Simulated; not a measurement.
# Fe2Sb4, PBE0: a self-consistent calculation at fixed positions

Program: an electronic-structure code (development build), plane waves with its own PAW datasets. The cell is a crystal's, with a point defect. It was generated, and needn't be a real material.

## Input

Lengths are in Å, energies in eV and positions fractional. Keys for the starting density, mixing and convergence are left out.

```yaml
crystal:
  lattice:
    - [6.050495, 0.095216, -0.097702]
    - [0.106722, 6.560775, -0.051597]
    - [-0.053556, -0.025234, 3.193988]
  atoms:
    - { symbol: Fe, position: [0.029512, 0.030289, 0.938868] }
    - { symbol: Sb, position: [0.519407, 0.514153, 0.510885] }
    - { symbol: Sb, position: [0.238031, 0.361639, 0.081154] }
    - { symbol: Fe, position: [0.807972, 0.648176, 0.055697] }
    - { symbol: Sb, position: [0.34371, 0.861288, 0.527946] }
    - { symbol: Sb, position: [0.65813, 0.108126, 0.501421] }
kpoints:
  mp_grid: { grid: [2, 2, 4], shift: [0, 0, 0] }
magnetization:
  spin_polarized: false
scf:
  occupations: { method: fermi_dirac }
hamiltonian:
  pseudopotentials: { kind: paw }
  xc: pbe0
basis:
  ecutwfc: 420
```

## Result

The hybrid ran on the mesh above. Its free energy and density were then corrected to a 3×3×6 mesh, by adding the change that a PBE run showed between the two meshes.

- Free energy: -34899.3781 eV per cell, -5816.5630 eV per atom (its zero depends on the PAW datasets)
- Valence electrons: 92
- k-points at the start of the run: 12
- Spin: not polarised

Electrons near each atom are the smooth valence density's integral over a sphere (radii in Å: Fe 1.40, Sb 1.40). The spheres may overlap, only waves up to 11 Å⁻¹ are summed, and the values aren't ionic charges.

| Atom | Electrons |
|---|---|
| Fe 1 | 15.55 |
| Sb 2 | 13.72 |
| Sb 3 | 13.43 |
| Fe 4 | 15.33 |
| Sb 5 | 13.42 |
| Sb 6 | 13.28 |

Long-wave Fourier components of the smooth valence density, as its integral over the cell times exp(-iG·r), in electrons:

| h k l | d, Å | Re | Im |
|---|---|---|---|
| 0 1 0 | 6.558 | 2.82 | 1.97 |
| 1 0 0 | 6.046 | -6.30 | -0.24 |
| 1 1 0 | 4.517 | 5.93 | -4.07 |
| 1 -1 0 | 4.377 | 18.1 | -1.52 |
| 0 2 0 | 3.279 | 16.0 | -8.33 |
| 0 0 1 | 3.192 | 2.49 | -1.78 |
| 2 0 0 | 3.023 | -5.08 | -0.03 |
| 1 2 0 | 2.921 | 32.7 | -5.63 |
| 0 1 -1 | 2.888 | -4.04 | -10.8 |
| 1 0 -1 | 2.862 | 30.9 | -1.91 |
| 0 1 1 | 2.854 | -4.94 | 8.38 |
| 1 -2 0 | 2.845 | -31.1 | 6.09 |
| 1 0 1 | 2.786 | 32.8 | 0.25 |
| 2 1 0 | 2.779 | -10.4 | -8.24 |

This state isn't known to be the ground state.
